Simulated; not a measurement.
# Ce2Si4Cr4C2, PBE +U: a self-consistent calculation at fixed positions

Program: an electronic-structure code (development build), plane waves with its own PAW datasets. The cell matches entry 1522008 of the Crystallography Open Database, at 1.032 times its volume per atom.

## Input

Lengths are in Å, energies in eV and positions fractional. Keys for the starting density, mixing and convergence are left out.

```yaml
crystal:
  lattice:
    - [4.05632192, 4.05632192, 0.0]
    - [0.0, 4.05632192, 5.3427439]
    - [4.05632192, 0.0, 5.3427439]
  atoms:
    - { symbol: Ce, position: [0.0, 0.0, 0.0], spin: 1.0 }
    - { symbol: Ce, position: [0.5, 0.5, 0.5], spin: 1.0 }
    - { symbol: Si, position: [0.388, 0.112, 0.112], spin: 0.0 }
    - { symbol: Si, position: [0.888, 0.612, 0.612], spin: 0.0 }
    - { symbol: Si, position: [0.112, 0.388, 0.388], spin: 0.0 }
    - { symbol: Si, position: [0.612, 0.888, 0.888], spin: 0.0 }
    - { symbol: Cr, position: [0.0, 0.5, 0.0], spin: 3.0 }
    - { symbol: Cr, position: [0.5, 0.0, 0.5], spin: 3.0 }
    - { symbol: Cr, position: [0.0, 0.0, 0.5], spin: 3.0 }
    - { symbol: Cr, position: [0.5, 0.5, 0.0], spin: 3.0 }
    - { symbol: C, position: [0.25, 0.75, 0.75], spin: 0.0 }
    - { symbol: C, position: [0.75, 0.25, 0.25], spin: 0.0 }
kpoints:
  mp_grid: { grid: [4, 4, 4], shift: [0.0, 0.0, 0.0] }
magnetization:
  spin_polarized: true
scf:
  occupations: { method: fermi_dirac }
hamiltonian:
  pseudopotentials: { kind: paw }
  xc: pbe
  hubbard:
    projectors: all-electron-ortho-atomic
    sites:
      - { species: Ce, l: f, u_eff: 6.88 }
      - { species: Cr, l: d, u_eff: 4.84 }
total_charge: -2
basis:
  ecutwfc: 420
```

## Result

- Free energy: -29665.6334 eV per cell, -2472.1361 eV per atom (its zero depends on the PAW datasets)
- Energy extrapolated to zero smearing: -29665.5907 eV per cell
- Valence electrons: 106
- k-points at the start of the run: 36 (the crystal's symmetry wasn't imposed)
- Spin: collinear
- Total spin moment of the cell: about 13.8 μB

Electrons near each atom are the smooth valence density's integral over a sphere (radii in Å: Ce 1.40, Si 1.40, Cr 1.40, C 1.06). The spheres may overlap, only waves up to 11 Å⁻¹ are summed, and the values aren't ionic charges. The spin moments are the program's own, from other spheres that don't overlap.

| Atom | Electrons | Spin moment, μB |
|---|---|---|
| Ce 1 | 9.55 | 0.94 |
| Ce 2 | 9.55 | 0.94 |
| Si 3 | 3.80 | -0.16 |
| Si 4 | 3.80 | -0.16 |
| Si 5 | 3.80 | -0.16 |
| Si 6 | 3.80 | -0.16 |
| Cr 7 | 14.03 | 2.75 |
| Cr 8 | 14.03 | 2.75 |
| Cr 9 | 14.03 | 2.75 |
| Cr 10 | 14.03 | 2.75 |
| C 11 | 3.97 | -0.48 |
| C 12 | 3.97 | -0.48 |

Long-wave Fourier components of the smooth valence density, as its integral over the cell times exp(-iG·r), in electrons:

| h k l | d, Å | Re | Im |
|---|---|---|---|
| 0 1 1 | 5.343 | -36.4 | 0.00 |
| 1 0 1 | 4.056 | 11.7 | 0.00 |
| 1 1 0 | 4.056 | 11.7 | 0.00 |
| 1 2 1 | 3.231 | 4.23 | 0.00 |
| 1 0 -1 | 3.231 | 4.22 | 0.00 |
| 1 1 2 | 3.231 | 4.22 | 0.00 |
| 1 -1 0 | 3.231 | 4.23 | 0.00 |
| 2 1 1 | 2.868 | -19.8 | 0.00 |
| 0 1 -1 | 2.868 | -19.8 | 0.00 |
| 0 2 2 | 2.671 | 43.3 | 0.00 |
| 0 0 2 | 2.527 | 36.3 | 0.00 |
| 0 2 0 | 2.527 | 36.3 | 0.00 |
| 2 0 0 | 2.527 | 36.3 | 0.00 |
| 2 2 2 | 2.527 | 36.3 | 0.00 |

This state isn't known to be the ground state. An open f shell has many self-consistent states, and a run often ends in a higher one.
